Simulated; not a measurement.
# GaSn3, r2SCAN with spin-orbit coupling: a self-consistent calculation at fixed positions

Program: an electronic-structure code (development build), plane waves with its own PAW datasets. The cell is a known structure type with other elements put in, then strained and with its atoms displaced. It was generated, and needn't be a real material.

## Input

Lengths are in Å, energies in eV and positions fractional. Keys for the starting density, mixing and convergence are left out.

```yaml
crystal:
  lattice:
    - [4.392062, 0.126924, -0.00741]
    - [0.126924, 4.561675, -0.005427]
    - [-0.00741, -0.005427, 4.318381]
  atoms:
    - { symbol: Ga, position: [0.009562, 0.047212, 0.000568] }
    - { symbol: Sn, position: [0.994849, 0.505306, 0.418915] }
    - { symbol: Sn, position: [0.561602, 0.945755, 0.490212] }
    - { symbol: Sn, position: [0.507351, 0.477305, 0.996815] }
kpoints:
  mp_grid: { grid: [4, 4, 4], shift: [0.0, 0.0, 0.5] }
magnetization:
  noncollinear: true
  spin_orbit: true
scf:
  occupations: { method: gaussian, width: 0.0124 }
hamiltonian:
  pseudopotentials: { kind: paw_fr }
  xc: r2scan
basis:
  ecutwfc: 500
```

## Result

- Free energy: -21871.1341 eV per cell, -5467.7835 eV per atom (its zero depends on the PAW datasets)
- Energy extrapolated to zero smearing: -21871.1339 eV per cell
- Valence electrons: 55
- k-points at the start of the run: 32
- Spin: spinor wavefunctions, with every site's spin moment under 0.01 μB

Electrons near each atom are the smooth valence density's integral over a sphere (radii in Å: Ga 1.40, Sn 1.40). The spheres may overlap, only waves up to 11 Å⁻¹ are summed, and the values aren't ionic charges.

| Atom | Electrons |
|---|---|
| Ga 1 | 11.96 |
| Sn 2 | 12.40 |
| Sn 3 | 12.33 |
| Sn 4 | 12.33 |

Long-wave Fourier components of the smooth valence density, as its integral over the cell times exp(-iG·r), in electrons:

| h k l | d, Å | Re | Im |
|---|---|---|---|
| 0 1 0 | 4.556 | -0.82 | -0.76 |
| 1 0 0 | 4.387 | 0.97 | 4.12 |
| 0 0 1 | 4.318 | 1.56 | -5.53 |
| 1 1 0 | 3.254 | 0.14 | -2.06 |
| 0 1 -1 | 3.138 | -0.38 | -10.4 |
| 0 1 1 | 3.131 | 0.26 | -3.55 |
| 1 0 -1 | 3.083 | 0.98 | 0.25 |
| 1 -1 0 | 3.074 | 2.61 | 5.59 |
| 1 0 1 | 3.072 | 1.62 | -7.33 |
| 1 1 -1 | 2.604 | 28.3 | -6.59 |
| 1 1 1 | 2.594 | 28.2 | 1.46 |
| 1 -1 -1 | 2.505 | 25.6 | -7.26 |
| 1 -1 1 | 2.503 | 25.7 | 0.23 |
| 0 2 0 | 2.278 | 23.0 | 0.91 |

This state isn't known to be the ground state.
